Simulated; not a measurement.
# Pb4Pd4O8, a composed functional: a self-consistent calculation at fixed positions

Program: an electronic-structure code (development build), plane waves with its own PAW datasets. The cell is a slab in vacuum. It was generated, and needn't be a real material.

## Input

Lengths are in Å, energies in eV and positions fractional. Keys for the starting density, mixing and convergence are left out.

```yaml
crystal:
  lattice:
    - [4.802305, 0.0, 0.0]
    - [2.67929, 5.347277, 0.0]
    - [0.0, 0.0, 25.96427593]
  atoms:
    - { symbol: Pb, position: [0.857829, 0.916536, 0.37177035] }
    - { symbol: Pb, position: [0.142114, 0.425272, 0.55748228] }
    - { symbol: Pb, position: [0.442298, 0.681065, 0.46603074] }
    - { symbol: Pb, position: [0.73442, 0.19382, 0.65161609] }
    - { symbol: Pd, position: [0.163701, 0.289403, 0.42051567] }
    - { symbol: Pd, position: [0.442209, 0.803876, 0.60422793] }
    - { symbol: Pd, position: [0.510068, 0.540919, 0.32737289] }
    - { symbol: Pd, position: [0.786393, 0.059493, 0.51331956] }
    - { symbol: O, position: [0.760666, 0.565765, 0.39336221] }
    - { symbol: O, position: [0.038106, 0.086794, 0.57791167] }
    - { symbol: O, position: [0.421262, 0.256944, 0.355257] }
    - { symbol: O, position: [0.694846, 0.770444, 0.53992503] }
    - { symbol: O, position: [0.548469, 0.019384, 0.44764349] }
    - { symbol: O, position: [0.840446, 0.532652, 0.63373036] }
    - { symbol: O, position: [0.902645, 0.329467, 0.48773796] }
    - { symbol: O, position: [0.178531, 0.84614, 0.67262711] }
kpoints:
  mp_grid: { grid: [4, 4, 1], shift: [0.0, 0.0, 0.0] }
magnetization:
  spin_polarized: false
scf:
  occupations: { method: fermi_dirac }
  lower_state_search: "off"
hamiltonian:
  pseudopotentials: { kind: paw }
  xc: { exchange: slater, correlation: pbe }
efield:
  axis: 3
  dipole_correction: true
basis:
  ecutwfc: 420
```

## Result

- Free energy: -77557.2183 eV per cell, -4847.3261 eV per atom (its zero depends on the PAW datasets)
- Energy extrapolated to zero smearing: -77557.0541 eV per cell
- Valence electrons: 176
- k-points at the start of the run: 10
- Spin: not polarised

Electrons near each atom are the smooth valence density's integral over a sphere (radii in Å: Pb 1.40, Pd 1.40, O 0.95). The spheres may overlap, only waves up to 11 Å⁻¹ are summed, and the values aren't ionic charges.

| Atom | Electrons |
|---|---|
| Pb 1 | 11.92 |
| Pb 2 | 11.97 |
| Pb 3 | 11.93 |
| Pb 4 | 11.90 |
| Pd 5 | 17.52 |
| Pd 6 | 17.41 |
| Pd 7 | 17.09 |
| Pd 8 | 17.34 |
| O 9 | 5.52 |
| O 10 | 5.54 |
| O 11 | 5.50 |
| O 12 | 5.55 |
| O 13 | 5.56 |
| O 14 | 5.45 |
| O 15 | 5.54 |
| O 16 | 5.36 |

Long-wave Fourier components of the smooth valence density, as the integral over the cell of the density times exp(-iG·r), in electrons:

| h k l | d, Å | Re | Im |
|---|---|---|---|
| 0 0 1 | 25.964 | -138 | -5.48 |
| 0 0 2 | 12.982 | 53.6 | 4.30 |
| 0 0 3 | 8.655 | 16.0 | 2.25 |
| 0 0 4 | 6.491 | -33.2 | -6.64 |
| 0 1 0 | 5.347 | 0.21 | -2.31 |
| 0 1 1 | 5.237 | -8.59 | 19.7 |
| 0 1 -1 | 5.237 | 0.23 | -12.0 |
| 0 0 5 | 5.193 | 10.1 | 4.12 |
| 0 1 2 | 4.944 | 20.4 | -22.2 |
| 0 1 -2 | 4.944 | 1.89 | 9.19 |
| 0 1 3 | 4.549 | -25.1 | 8.97 |
| 0 1 -3 | 4.549 | 0.42 | 5.45 |
| 1 1 0 | 4.463 | 8.37 | -12.1 |
| 1 1 1 | 4.399 | 10.4 | 13.9 |

This state isn't known to be the ground state.
